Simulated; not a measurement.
# Ge4Rh4Tb2, PBE: a self-consistent calculation at fixed positions

Program: an electronic-structure code (development build), plane waves with its own PAW datasets. The cell matches entry 1538021 of the Crystallography Open Database, at 0.989 times its volume per atom.

## Input

Lengths are in Å, energies in eV and positions fractional. Keys for the starting density, mixing and convergence are left out.

```yaml
crystal:
  lattice:
    - [-2.05111709, 2.05111709, 5.12032143]
    - [4.10223418, -4.10223418, 10.24064287]
    - [2.05111709, 2.05111709, -5.12032143]
  atoms:
    - { symbol: Ge, position: [0.38, 0.19, 0.0] }
    - { symbol: Ge, position: [0.38, 0.69, 0.0] }
    - { symbol: Ge, position: [0.62, 0.31, 0.0] }
    - { symbol: Ge, position: [0.62, 0.81, 0.0] }
    - { symbol: Rh, position: [0.75, 0.125, 0.5], spin: 1.0 }
    - { symbol: Rh, position: [0.75, 0.625, 0.5], spin: -1.0 }
    - { symbol: Rh, position: [0.25, 0.375, 0.5], spin: 1.0 }
    - { symbol: Rh, position: [0.25, 0.875, 0.5], spin: -1.0 }
    - { symbol: Tb, position: [0.0, 0.0, 0.0], spin: 6.0 }
    - { symbol: Tb, position: [0.0, 0.5, 0.0], spin: -6.0 }
kpoints:
  mp_grid: { grid: [5, 3, 6], shift: [0.0, 0.0, 0.0] }
magnetization:
  spin_polarized: true
scf:
  occupations: { method: gaussian, width: 0.0728 }
hamiltonian:
  pseudopotentials: { kind: paw }
  xc: pbe
basis:
  ecutwfc: 420
```

## Result

- Free energy: -62687.5665 eV per cell, -6268.7567 eV per atom (its zero depends on the PAW datasets)
- Energy extrapolated to zero smearing: -62687.5557 eV per cell
- Valence electrons: 162
- k-points at the start of the run: 46
- Spin: collinear
- Total spin moment of the cell: about 0.0 μB

Electrons near each atom are the smooth valence density's integral over a sphere (radii in Å: Ge 1.40, Rh 1.40, Tb 1.40). The spheres may overlap, only waves up to 11 Å⁻¹ are summed, and the values aren't ionic charges. The spin moments are the program's own, from other spheres that don't overlap.

| Atom | Electrons | Spin moment, μB |
|---|---|---|
| Ge 1 | 13.46 | 0.00 |
| Ge 2 | 13.46 | 0.00 |
| Ge 3 | 13.46 | 0.00 |
| Ge 4 | 13.46 | 0.00 |
| Rh 5 | 16.49 | 0.01 |
| Rh 6 | 16.49 | -0.01 |
| Rh 7 | 16.49 | -0.01 |
| Rh 8 | 16.49 | 0.01 |
| Tb 9 | 16.76 | 5.83 |
| Tb 10 | 16.76 | -5.83 |

Long-wave Fourier components of the smooth valence density, as its integral over the cell times exp(-iG·r), in electrons:

| h k l | d, Å | Re | Im |
|---|---|---|---|
| 1 2 -1 | 5.120 | -23.5 | 0.00 |
| 0 2 0 | 3.808 | -4.74 | 0.00 |
| 0 2 -1 | 3.808 | -4.74 | 0.00 |
| 1 0 0 | 3.808 | -4.74 | 0.00 |
| 1 0 -1 | 3.808 | -4.74 | 0.00 |
| 0 0 1 | 2.901 | 18.6 | 0.00 |
| 1 -2 0 | 2.901 | 18.6 | 0.00 |
| 1 4 -1 | 2.624 | 43.2 | 0.00 |
| 1 4 -2 | 2.624 | 43.2 | 0.00 |
| 2 2 -1 | 2.624 | 43.2 | 0.00 |
| 2 2 -2 | 2.624 | 43.2 | 0.00 |
| 2 4 -2 | 2.560 | 21.7 | 0.00 |
| 0 4 -1 | 2.524 | 58.2 | 0.00 |
| 1 2 0 | 2.524 | 58.2 | 0.00 |

This state isn't known to be the ground state. An open f shell has many self-consistent states, and a run often ends in a higher one.
